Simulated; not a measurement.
# Br3NdRb2I2Pd, PBE: a self-consistent calculation at fixed positions

Program: an electronic-structure code (development build), plane waves with its own PAW datasets. The cell is a crystal's, with a point defect. It was generated, and needn't be a real material.

## Input

Lengths are in Å, energies in eV and positions fractional. Keys for the starting density, mixing and convergence are left out.

```yaml
crystal:
  lattice:
    - [-4.240744, 4.243969, 4.531491]
    - [4.253287, -4.238102, 4.537714]
    - [4.24895, 4.246308, -4.526023]
  atoms:
    - { symbol: Br, position: [0.247408, 0.222571, 0.454668] }
    - { symbol: Br, position: [0.19515, 0.760203, 0.999672] }
    - { symbol: Nd, position: [0.75442, 0.794529, 0.571436] }
    - { symbol: Br, position: [0.78138, 0.200048, 0.993057] }
    - { symbol: Rb, position: [0.289258, 0.752147, 0.505295] }
    - { symbol: Rb, position: [0.694716, 0.247452, 0.480274] }
    - { symbol: I, position: [0.380601, 0.383493, 0.018618] }
    - { symbol: I, position: [0.647895, 0.650117, 0.957918] }
    - { symbol: Pd, position: [0.00067, 0.973024, 0.014738] }
kpoints:
  mp_grid: { grid: [3, 3, 3], shift: [0.5, 0.5, 0.0] }
magnetization:
  spin_polarized: false
scf:
  occupations: { method: fermi_dirac }
  lower_state_search: "off"
hamiltonian:
  pseudopotentials: { kind: paw }
  xc: pbe
basis:
  ecutwfc: 420
```

## Result

- Free energy: -44217.8911 eV per cell, -4913.0990 eV per atom (its zero depends on the PAW datasets)
- Energy extrapolated to zero smearing: -44217.4596 eV per cell
- Valence electrons: 105
- k-points at the start of the run: 14
- Spin: not polarised

Electrons near each atom are the smooth valence density's integral over a sphere (radii in Å: Br 1.40, Nd 1.40, Rb 1.40, I 1.40, Pd 1.40). The spheres may overlap, only waves up to 11 Å⁻¹ are summed, and the values aren't ionic charges.

| Atom | Electrons |
|---|---|
| Br 1 | 6.10 |
| Br 2 | 6.11 |
| Nd 3 | 11.57 |
| Br 4 | 6.04 |
| Rb 5 | 7.45 |
| Rb 6 | 7.45 |
| I 7 | 15.11 |
| I 8 | 15.13 |
| Pd 9 | 17.28 |

Long-wave Fourier components of the smooth valence density, as its integral over the cell times exp(-iG·r), in electrons:

| h k l | d, Å | Re | Im |
|---|---|---|---|
| 0 1 0 | 6.211 | 2.61 | 10.0 |
| 1 0 0 | 6.202 | -4.33 | 7.04 |
| 1 0 -1 | 6.194 | 13.7 | -0.49 |
| 0 1 -1 | 6.194 | 5.96 | 1.89 |
| 0 0 1 | 6.013 | 26.9 | 3.48 |
| 1 -1 0 | 6.002 | 37.8 | -0.57 |
| 1 1 -1 | 4.535 | 18.6 | 8.39 |
| 1 -1 -1 | 4.251 | 31.5 | -5.90 |
| 1 -1 1 | 4.245 | 27.8 | 0.92 |
| 1 1 0 | 3.626 | 16.1 | 6.47 |
| 0 2 -1 | 3.620 | 20.6 | 4.78 |
| 2 0 -1 | 3.616 | 20.1 | 4.75 |
| 1 1 -2 | 3.616 | 9.16 | 5.70 |
| 0 1 1 | 3.512 | -11.5 | -0.47 |

This state isn't known to be the ground state.
